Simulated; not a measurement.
# Zn6Lu4, a composed functional: a self-consistent calculation at fixed positions

Program: an electronic-structure code (development build), plane waves with its own PAW datasets. The cell is a known structure type with other elements put in, then strained and with its atoms displaced. It was generated, and needn't be a real material.

## Input

Lengths are in Å, energies in eV and positions fractional. Keys for the starting density, mixing and convergence are left out.

```yaml
crystal:
  lattice:
    - [2.921654, -1.989037, -5.168165]
    - [-2.91847, 5.531047, -0.004027]
    - [3.778946, 1.992996, 5.166745]
  atoms:
    - { symbol: Zn, position: [0.499716, 0.939434, 0.749239] }
    - { symbol: Zn, position: [0.811776, 0.544827, 0.74182] }
    - { symbol: Zn, position: [0.203038, 0.256162, 0.757107] }
    - { symbol: Zn, position: [0.521084, 0.069946, 0.259539] }
    - { symbol: Zn, position: [0.188518, 0.434938, 0.246922] }
    - { symbol: Zn, position: [0.775914, 0.734426, 0.24795] }
    - { symbol: Lu, position: [0.69, 0.341887, 0.052637] }
    - { symbol: Lu, position: [0.301894, 0.149446, 0.456485] }
    - { symbol: Lu, position: [0.293104, 0.646187, 0.944872] }
    - { symbol: Lu, position: [0.693066, 0.843184, 0.54637] }
kpoints:
  mp_grid: { grid: [3, 2, 2], shift: [0, 0, 0] }
magnetization:
  spin_polarized: false
scf:
  occupations: { method: gaussian, width: 0.0273 }
hamiltonian:
  pseudopotentials: { kind: paw }
  xc: { exchange: pbe, correlation: pbe, exx: { coeff: 0.164 } }
basis:
  ecutwfc: 420
```

## Result

The hybrid ran on the mesh above. Its free energy and density were then corrected to a 4×4×3 mesh, by adding the change that a PBE run showed between the two meshes.

- Free energy: -78825.6897 eV per cell, -7882.5690 eV per atom (its zero depends on the PAW datasets)
- Valence electrons: 172
- k-points at the start of the run: 8
- Spin: not polarised

Electrons near each atom are the smooth valence density's integral over a sphere (radii in Å: Zn 1.40, Lu 1.40). The spheres may overlap, only waves up to 11 Å⁻¹ are summed, and the values aren't ionic charges.

| Atom | Electrons |
|---|---|
| Zn 1 | 11.64 |
| Zn 2 | 11.63 |
| Zn 3 | 11.65 |
| Zn 4 | 11.65 |
| Zn 5 | 11.61 |
| Zn 6 | 11.66 |
| Lu 7 | 23.37 |
| Lu 8 | 23.32 |
| Lu 9 | 23.40 |
| Lu 10 | 23.36 |

Long-wave Fourier components of the smooth valence density, as its integral over the cell times exp(-iG·r), in electrons:

| h k l | d, Å | Re | Im |
|---|---|---|---|
| 0 0 1 | 5.645 | -1.15 | 0.70 |
| 1 0 -1 | 5.169 | -2.97 | -2.92 |
| 0 1 0 | 5.165 | -2.11 | -2.19 |
| 1 -1 0 | 5.159 | -0.99 | 0.93 |
| 1 0 0 | 4.571 | -35.2 | 0.68 |
| 0 1 -1 | 4.566 | -30.3 | -1.50 |
| 1 -1 -1 | 4.562 | -32.0 | 2.17 |
| 1 0 -2 | 3.338 | -53.6 | -2.27 |
| 0 1 1 | 3.337 | -53.5 | -1.64 |
| 1 -1 1 | 3.335 | -50.8 | -0.51 |
| 1 1 -1 | 3.134 | 46.8 | 4.38 |
| 2 -1 -1 | 3.131 | 42.9 | 2.15 |
| 1 -2 0 | 3.127 | 46.2 | -1.16 |
| 1 0 1 | 2.874 | 4.90 | 0.18 |

This state isn't known to be the ground state.
